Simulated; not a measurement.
# Sr2InTaO6, r2SCAN: a self-consistent calculation at fixed positions

Program: an electronic-structure code (development build), plane waves with its own PAW datasets. The cell is a slab in vacuum. It was generated, and needn't be a real material.

## Input

Lengths are in Å, energies in eV and positions fractional. Keys for the starting density, mixing and convergence are left out.

```yaml
crystal:
  lattice:
    - [5.836498, 0.0, 0.0]
    - [-0.00842, 5.788381, 0.0]
    - [0.0, 0.0, 19.2695199]
  atoms:
    - { symbol: Sr, position: [0.365657, 0.862238, 0.44523879] }
    - { symbol: Sr, position: [0.864715, 0.372695, 0.44363811] }
    - { symbol: In, position: [0.364669, 0.37316, 0.55217861] }
    - { symbol: Ta, position: [0.866394, 0.871434, 0.55213801] }
    - { symbol: O, position: [0.632531, 0.596215, 0.55888886] }
    - { symbol: O, position: [0.097758, 0.126326, 0.54261812] }
    - { symbol: O, position: [0.582656, 0.084957, 0.55668444] }
    - { symbol: O, position: [0.385452, 0.420022, 0.44111115] }
    - { symbol: O, position: [0.13887, 0.66346, 0.54453082] }
    - { symbol: O, position: [0.843624, 0.818723, 0.44354187] }
kpoints:
  mp_grid: { grid: [3, 3, 1], shift: [0.5, 0.0, 0.0] }
magnetization:
  spin_polarized: false
scf:
  occupations: { method: gaussian, width: 0.0463 }
  lower_state_search: "off"
hamiltonian:
  pseudopotentials: { kind: paw }
  xc: r2scan
efield:
  axis: 3
  dipole_correction: true
basis:
  ecutwfc: 500
```

## Result

- Free energy: -26084.6968 eV per cell, -2608.4697 eV per atom (its zero depends on the PAW datasets)
- Energy extrapolated to zero smearing: -26084.6968 eV per cell
- Valence electrons: 82
- k-points at the start of the run: 5
- Spin: not polarised

Electrons near each atom are the smooth valence density's integral over a sphere (radii in Å: Sr 1.40, In 1.40, Ta 1.40, O 0.95). The spheres may overlap, only waves up to 11 Å⁻¹ are summed, and the values aren't ionic charges.

| Atom | Electrons |
|---|---|
| Sr 1 | 7.96 |
| Sr 2 | 7.93 |
| In 3 | 11.66 |
| Ta 4 | 11.21 |
| O 5 | 5.68 |
| O 6 | 5.71 |
| O 7 | 5.67 |
| O 8 | 5.58 |
| O 9 | 5.71 |
| O 10 | 5.60 |

Long-wave Fourier components of the smooth valence density, as the integral over the cell of the density times exp(-iG·r), in electrons:

| h k l | d, Å | Re | Im |
|---|---|---|---|
| 0 0 1 | 19.270 | -76.4 | 4.88 |
| 0 0 2 | 9.635 | 60.9 | -9.24 |
| 0 0 3 | 6.423 | -39.0 | 12.6 |
| 1 0 0 | 5.837 | -2.15 | -0.11 |
| 0 1 0 | 5.788 | -2.39 | 3.65 |
| 1 0 1 | 5.586 | 1.76 | -0.20 |
| 1 0 -1 | 5.586 | 1.71 | 0.88 |
| 0 1 1 | 5.544 | 2.66 | -2.09 |
| 0 1 -1 | 5.544 | 1.56 | -4.70 |
| 1 0 2 | 4.992 | -0.84 | -0.04 |
| 1 0 -2 | 4.992 | -0.39 | -1.84 |
| 0 1 2 | 4.962 | -2.41 | 0.36 |
| 0 1 -2 | 4.962 | -0.25 | 5.03 |
| 0 0 4 | 4.817 | 15.3 | -14.7 |

This state isn't known to be the ground state.
